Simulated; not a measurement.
# CuNa3O2, HSE06: a self-consistent calculation at fixed positions

Program: an electronic-structure code (development build), plane waves with its own PAW datasets. The cell is a known structure type with other elements put in, then strained and with its atoms displaced. It was generated, and needn't be a real material.

## Input

Lengths are in Å, energies in eV and positions fractional. Keys for the starting density, mixing and convergence are left out.

```yaml
crystal:
  lattice:
    - [0.004044, 3.999018, -0.003387]
    - [3.990432, 0.004044, -0.00253]
    - [2.000421, 2.005793, -5.043941]
  atoms:
    - { symbol: Cu, position: [0.979801, 0.000839, 0.011203], spin: 1.0 }
    - { symbol: Na, position: [0.57772, 0.589606, 0.834816] }
    - { symbol: Na, position: [0.274017, 0.756904, 0.474238] }
    - { symbol: Na, position: [0.795962, 0.252372, 0.465931] }
    - { symbol: O, position: [0.83688, 0.837965, 0.33756] }
    - { symbol: O, position: [0.152892, 0.192893, 0.68834] }
kpoints:
  mp_grid: { grid: [3, 3, 2], shift: [0, 0, 0] }
magnetization:
  spin_polarized: true
scf:
  occupations: { method: fermi_dirac }
hamiltonian:
  pseudopotentials: { kind: paw }
  xc: hse06
basis:
  ecutwfc: 420
```

## Result

The hybrid ran on the mesh above. Its free energy and density were then corrected to a 5×5×4 mesh, by adding the change that a PBE run showed between the two meshes.

- Free energy: -12218.6181 eV per cell, -2036.4363 eV per atom (its zero depends on the PAW datasets)
- Valence electrons: 58
- k-points at the start of the run: 10
- Spin: collinear, with every site's spin moment under 0.01 μB

Electrons near each atom are the smooth valence density's integral over a sphere (radii in Å: Cu 1.40, Na 1.40, O 0.95). The spheres may overlap, only waves up to 11 Å⁻¹ are summed, and the values aren't ionic charges.

| Atom | Electrons |
|---|---|
| Cu 1 | 20.38 |
| Na 2 | 8.26 |
| Na 3 | 8.82 |
| Na 4 | 8.83 |
| O 5 | 5.89 |
| O 6 | 5.83 |

Long-wave Fourier components of the smooth valence density, as its integral over the cell times exp(-iG·r), in electrons:

| h k l | d, Å | Re | Im |
|---|---|---|---|
| 0 0 1 | 5.041 | 0.43 | 2.98 |
| 1 0 1 | 3.719 | 14.2 | -3.12 |
| 1 0 0 | 3.715 | 16.0 | 5.38 |
| 0 1 1 | 3.712 | 15.0 | -5.71 |
| 0 1 0 | 3.709 | 14.5 | 3.34 |
| 1 1 1 | 2.828 | 16.2 | 0.17 |
| 1 -1 0 | 2.822 | 16.3 | 5.91 |
| 1 0 2 | 2.575 | 5.68 | -5.30 |
| 0 1 2 | 2.572 | 5.95 | -5.80 |
| 1 0 -1 | 2.571 | 3.75 | 8.42 |
| 0 1 -1 | 2.569 | 5.60 | 7.21 |
| 0 0 2 | 2.521 | 17.2 | 8.87 |
| 1 1 2 | 2.468 | 25.4 | 7.20 |
| 1 1 0 | 2.464 | 23.8 | -6.43 |

This state isn't known to be the ground state.
